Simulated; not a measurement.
# K4Pt2S4, r2SCAN: a self-consistent calculation at fixed positions

Program: an electronic-structure code (development build), plane waves with its own PAW datasets. The cell is a slab in vacuum. It was generated, and needn't be a real material.

## Input

Lengths are in Å, energies in eV and positions fractional. Keys for the starting density, mixing and convergence are left out.

```yaml
crystal:
  lattice:
    - [6.009646, 0.0, 0.0]
    - [-1.068375, 3.423675, 0.0]
    - [0.0, 0.0, 26.27466834]
  atoms:
    - { symbol: K, position: [0.748032, 0.125055, 0.32350551] }
    - { symbol: K, position: [0.98948, 0.758144, 0.5466115] }
    - { symbol: K, position: [0.490968, 0.498715, 0.46695623] }
    - { symbol: K, position: [0.755497, 0.15664, 0.67649449] }
    - { symbol: Pt, position: [0.120836, 0.822638, 0.41269458] }
    - { symbol: Pt, position: [0.364463, 0.461125, 0.61298805] }
    - { symbol: S, position: [0.265138, 0.37835, 0.34902045] }
    - { symbol: S, position: [0.520393, 0.024924, 0.56716131] }
    - { symbol: S, position: [0.963423, 0.298694, 0.43908431] }
    - { symbol: S, position: [0.186477, 0.757259, 0.65153827] }
kpoints:
  mp_grid: { grid: [3, 5, 1], shift: [0.0, 0.0, 0.0] }
magnetization:
  spin_polarized: false
scf:
  occupations: { method: cold, width: 0.2961 }
  lower_state_search: "off"
hamiltonian:
  pseudopotentials: { kind: paw }
  xc: r2scan
efield:
  axis: 3
  dipole_correction: true
basis:
  ecutwfc: 500
```

## Result

- Free energy: -34873.3946 eV per cell, -3487.3395 eV per atom (its zero depends on the PAW datasets)
- Energy extrapolated to zero smearing: -34873.3946 eV per cell
- Valence electrons: 96
- k-points at the start of the run: 8
- Spin: not polarised

Electrons near each atom are the smooth valence density's integral over a sphere (radii in Å: K 1.40, Pt 1.40, S 1.32). The spheres may overlap, only waves up to 11 Å⁻¹ are summed, and the values aren't ionic charges.

| Atom | Electrons |
|---|---|
| K 1 | 7.83 |
| K 2 | 7.89 |
| K 3 | 7.89 |
| K 4 | 7.86 |
| Pt 5 | 17.51 |
| Pt 6 | 17.54 |
| S 7 | 5.26 |
| S 8 | 5.54 |
| S 9 | 6.13 |
| S 10 | 5.89 |

Long-wave Fourier components of the smooth valence density, as its integral over the cell times exp(-iG·r), in electrons:

| h k l | d, Å | Re | Im |
|---|---|---|---|
| 0 0 1 | 26.275 | -71.9 | 3.29 |
| 0 0 2 | 13.137 | 19.6 | -3.30 |
| 0 0 3 | 8.758 | 21.3 | -0.83 |
| 0 0 4 | 6.569 | -29.5 | 6.92 |
| 1 0 0 | 5.737 | 2.53 | -15.6 |
| 1 0 1 | 5.605 | -0.91 | 4.84 |
| 1 0 -1 | 5.605 | -4.20 | 25.4 |
| 1 0 2 | 5.257 | 1.10 | 6.39 |
| 1 0 -2 | 5.257 | 4.03 | -27.5 |
| 0 0 5 | 5.255 | 16.3 | -11.2 |
| 1 0 3 | 4.799 | -3.26 | -19.0 |
| 1 0 -3 | 4.799 | -1.13 | 15.0 |
| 0 0 6 | 4.379 | -5.80 | 10.9 |
| 1 0 4 | 4.321 | 5.47 | 27.5 |

This state isn't known to be the ground state.
